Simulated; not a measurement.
# SmRh3B2, PBE: a self-consistent calculation at fixed positions

Program: an electronic-structure code (development build), plane waves with its own PAW datasets. The cell matches entry 1510815 of the Crystallography Open Database, at 0.971 times its volume per atom.

## Input

Lengths are in Å, energies in eV and positions fractional. Keys for the starting density, mixing and convergence are left out.

```yaml
crystal:
  lattice:
    - [5.3795925, 0.0, 0.0]
    - [-2.68979625, 4.65886771, 0.0]
    - [0.0, 0.0, 3.07843789]
  atoms:
    - { symbol: Sm, position: [0.0, 0.0, 0.0] }
    - { symbol: Rh, position: [0.5, 0.0, 0.5] }
    - { symbol: Rh, position: [0.5, 0.5, 0.5] }
    - { symbol: Rh, position: [0.0, 0.5, 0.5] }
    - { symbol: B, position: [0.3333, 0.6667, 0.0] }
    - { symbol: B, position: [0.6666, 0.3333, 0.0] }
kpoints:
  mp_grid: { grid: [4, 4, 6], shift: [0.0, 0.0, 0.5] }
magnetization:
  spin_polarized: true
scf:
  occupations: { method: fermi_dirac, width: 0.0505 }
hamiltonian:
  pseudopotentials: { kind: paw }
  xc: pbe
basis:
  ecutwfc: 420
```

## Result

- Free energy: -27768.6339 eV per cell, -4628.1056 eV per atom (its zero depends on the PAW datasets)
- Energy extrapolated to zero smearing: -27768.5918 eV per cell
- Valence electrons: 73
- k-points at the start of the run: 21
- Spin: collinear
- Total spin moment of the cell: about 5.6 μB

Electrons near each atom are the smooth valence density's integral over a sphere (radii in Å: Sm 1.40, Rh 1.40, B 1.15). The spheres may overlap, only waves up to 11 Å⁻¹ are summed, and the values aren't ionic charges. The spin moments are the program's own, from other spheres that don't overlap.

| Atom | Electrons | Spin moment, μB |
|---|---|---|
| Sm 1 | 13.89 | 5.49 |
| Rh 2 | 16.73 | -0.03 |
| Rh 3 | 16.73 | -0.02 |
| Rh 4 | 16.73 | -0.02 |
| B 5 | 3.09 | 0.00 |
| B 6 | 3.09 | 0.00 |

Long-wave Fourier components of the smooth valence density, as its integral over the cell times exp(-iG·r), in electrons:

| h k l | d, Å | Re | Im |
|---|---|---|---|
| 0 1 0 | 4.659 | -4.00 | 0.00 |
| 1 0 0 | 4.659 | -4.00 | 0.00 |
| 1 -1 0 | 4.659 | -4.00 | 0.00 |
| 0 0 1 | 3.078 | -21.0 | 0.00 |
| 1 1 0 | 2.690 | 0.15 | 0.00 |
| 1 -2 0 | 2.690 | 0.15 | 0.00 |
| 2 -1 0 | 2.690 | 0.15 | 0.00 |
| 0 1 1 | 2.568 | 15.6 | 0.00 |
| 0 1 -1 | 2.568 | 15.6 | 0.00 |
| 1 0 1 | 2.568 | 15.6 | 0.00 |
| 1 0 -1 | 2.568 | 15.6 | 0.00 |
| 1 -1 1 | 2.568 | 15.6 | 0.00 |
| 1 -1 -1 | 2.568 | 15.6 | 0.00 |
| 0 2 0 | 2.329 | 30.3 | 0.00 |

This state isn't known to be the ground state. An open f shell has many self-consistent states, and a run often ends in a higher one.
